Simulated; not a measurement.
# TiCeS2, PBE: a self-consistent calculation at fixed positions

Program: an electronic-structure code (development build), plane waves with its own PAW datasets. The cell is a known structure type with other elements put in, then strained and with its atoms displaced. It was generated, and needn't be a real material.

## Input

Lengths are in Å, energies in eV and positions fractional. Keys for the starting density, mixing and convergence are left out.

```yaml
crystal:
  lattice:
    - [1.834357, 3.163645, 0.004631]
    - [-1.816799, 3.153508, 0.004528]
    - [-1.822449, 1.058245, 7.208813]
  atoms:
    - { symbol: Ti, position: [0.968986, 0.032691, 0.983375] }
    - { symbol: Ce, position: [0.500419, 0.984879, 0.500407] }
    - { symbol: S, position: [0.297323, 0.441749, 0.816515] }
    - { symbol: S, position: [0.755662, 0.589896, 0.168556] }
kpoints:
  mp_grid: { grid: [6, 6, 3], shift: [0.0, 0.0, 0.5] }
magnetization:
  spin_polarized: false
scf:
  occupations: { method: fermi_dirac }
  lower_state_search: "off"
hamiltonian:
  pseudopotentials: { kind: paw }
  xc: pbe
basis:
  ecutwfc: 420
```

## Result

- Free energy: -10884.8080 eV per cell, -2721.2020 eV per atom (its zero depends on the PAW datasets)
- Energy extrapolated to zero smearing: -10884.6683 eV per cell
- Valence electrons: 36
- k-points at the start of the run: 56
- Spin: not polarised

Electrons near each atom are the smooth valence density's integral over a sphere (radii in Å: Ti 1.40, Ce 1.40, S 1.32). The spheres may overlap, only waves up to 11 Å⁻¹ are summed, and the values aren't ionic charges.

| Atom | Electrons |
|---|---|
| Ti 1 | 11.11 |
| Ce 2 | 9.34 |
| S 3 | 5.53 |
| S 4 | 5.46 |

Long-wave Fourier components of the smooth valence density, as its integral over the cell times exp(-iG·r), in electrons:

| h k l | d, Å | Re | Im |
|---|---|---|---|
| 0 0 1 | 7.207 | 5.47 | 1.37 |
| 0 0 2 | 3.604 | 10.1 | 1.27 |
| 1 0 0 | 3.136 | 1.81 | 1.63 |
| 1 1 0 | 3.124 | 0.91 | -0.03 |
| 0 1 1 | 3.121 | 2.70 | -1.21 |
| 1 0 -1 | 3.040 | 6.96 | 1.81 |
| 1 1 1 | 3.034 | 6.68 | 2.35 |
| 0 1 0 | 3.026 | 6.98 | -0.59 |
| 1 0 1 | 2.735 | 13.9 | 1.56 |
| 0 1 2 | 2.725 | 14.4 | 0.34 |
| 1 1 -1 | 2.724 | 13.3 | -1.34 |
| 1 0 -2 | 2.554 | 0.35 | 0.66 |
| 1 1 2 | 2.554 | 0.79 | 1.36 |
| 0 1 -1 | 2.546 | -0.31 | -1.83 |

This state isn't known to be the ground state.
